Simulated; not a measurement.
# O8RuTi2Li2, a composed functional: a self-consistent calculation at fixed positions

Program: an electronic-structure code (development build), plane waves with its own PAW datasets. The cell is a known structure type with other elements put in, then strained and with its atoms displaced. It was generated, and needn't be a real material.

## Input

Lengths are in Å, energies in eV and positions fractional. Keys for the starting density, mixing and convergence are left out.

```yaml
crystal:
  lattice:
    - [4.874585, -0.003239, -0.018846]
    - [2.39828, 5.021461, -0.042082]
    - [-0.170753, 2.159069, 5.417182]
  atoms:
    - { symbol: O, position: [0.055031, 0.255008, 0.911876] }
    - { symbol: O, position: [0.983845, 0.776633, 0.07385] }
    - { symbol: Ru, position: [0.48205, 0.005087, 0.989389] }
    - { symbol: Ti, position: [0.724797, 0.530996, 0.681279] }
    - { symbol: Ti, position: [0.280427, 0.478175, 0.34688] }
    - { symbol: O, position: [0.543924, 0.289834, 0.708084] }
    - { symbol: O, position: [0.485136, 0.694059, 0.347609] }
    - { symbol: O, position: [0.992102, 0.726328, 0.528189] }
    - { symbol: O, position: [0.059385, 0.297149, 0.465971] }
    - { symbol: O, position: [0.448414, 0.805994, 0.78617] }
    - { symbol: O, position: [0.504052, 0.248406, 0.190833] }
    - { symbol: Li, position: [0.947531, 0.089291, 0.239831] }
    - { symbol: Li, position: [0.035772, 0.913282, 0.756287] }
kpoints:
  mp_grid: { grid: [4, 4, 4], shift: [0.5, 0.5, 0.0] }
magnetization:
  spin_polarized: false
scf:
  occupations: { method: gaussian, width: 0.0795 }
  lower_state_search: "off"
hamiltonian:
  pseudopotentials: { kind: paw }
  xc: { exchange: { rpbe: 0.16, b88: 0.84 }, correlation: pbe }
basis:
  ecutwfc: 420
```

## Result

- Free energy: -15867.7827 eV per cell, -1220.5987 eV per atom (its zero depends on the PAW datasets)
- Energy extrapolated to zero smearing: -15867.7682 eV per cell
- Valence electrons: 94
- k-points at the start of the run: 32
- Spin: not polarised

Electrons near each atom are the smooth valence density's integral over a sphere (radii in Å: O 0.95, Ru 1.40, Ti 1.40, Li 1.40). The spheres may overlap, only waves up to 11 Å⁻¹ are summed, and the values aren't ionic charges.

| Atom | Electrons |
|---|---|
| O 1 | 5.76 |
| O 2 | 5.66 |
| Ru 3 | 15.40 |
| Ti 4 | 12.28 |
| Ti 5 | 12.66 |
| O 6 | 5.71 |
| O 7 | 5.71 |
| O 8 | 5.58 |
| O 9 | 5.65 |
| O 10 | 5.73 |
| O 11 | 5.69 |
| Li 12 | 3.37 |
| Li 13 | 3.95 |

Long-wave Fourier components of the smooth valence density, as its integral over the cell times exp(-iG·r), in electrons:

| h k l | d, Å | Re | Im |
|---|---|---|---|
| 0 0 1 | 5.431 | 1.00 | 2.92 |
| 0 1 0 | 4.678 | -4.89 | -0.24 |
| 0 1 1 | 4.431 | 23.3 | -0.97 |
| 1 1 0 | 4.328 | -8.61 | 0.53 |
| 1 0 0 | 4.314 | -10.8 | -4.63 |
| 1 0 -1 | 3.757 | 3.08 | 1.12 |
| 1 1 1 | 3.642 | 7.81 | -1.93 |
| 1 1 -1 | 3.175 | -25.1 | 1.08 |
| 1 0 1 | 3.095 | -18.7 | -0.62 |
| 0 1 -1 | 3.039 | 22.8 | -3.90 |
| 0 1 2 | 2.840 | 12.8 | 0.53 |
| 1 -1 -1 | 2.733 | -21.2 | -1.03 |
| 0 0 2 | 2.715 | -1.42 | 3.80 |
| 1 2 1 | 2.694 | -16.5 | -0.17 |

This state isn't known to be the ground state.
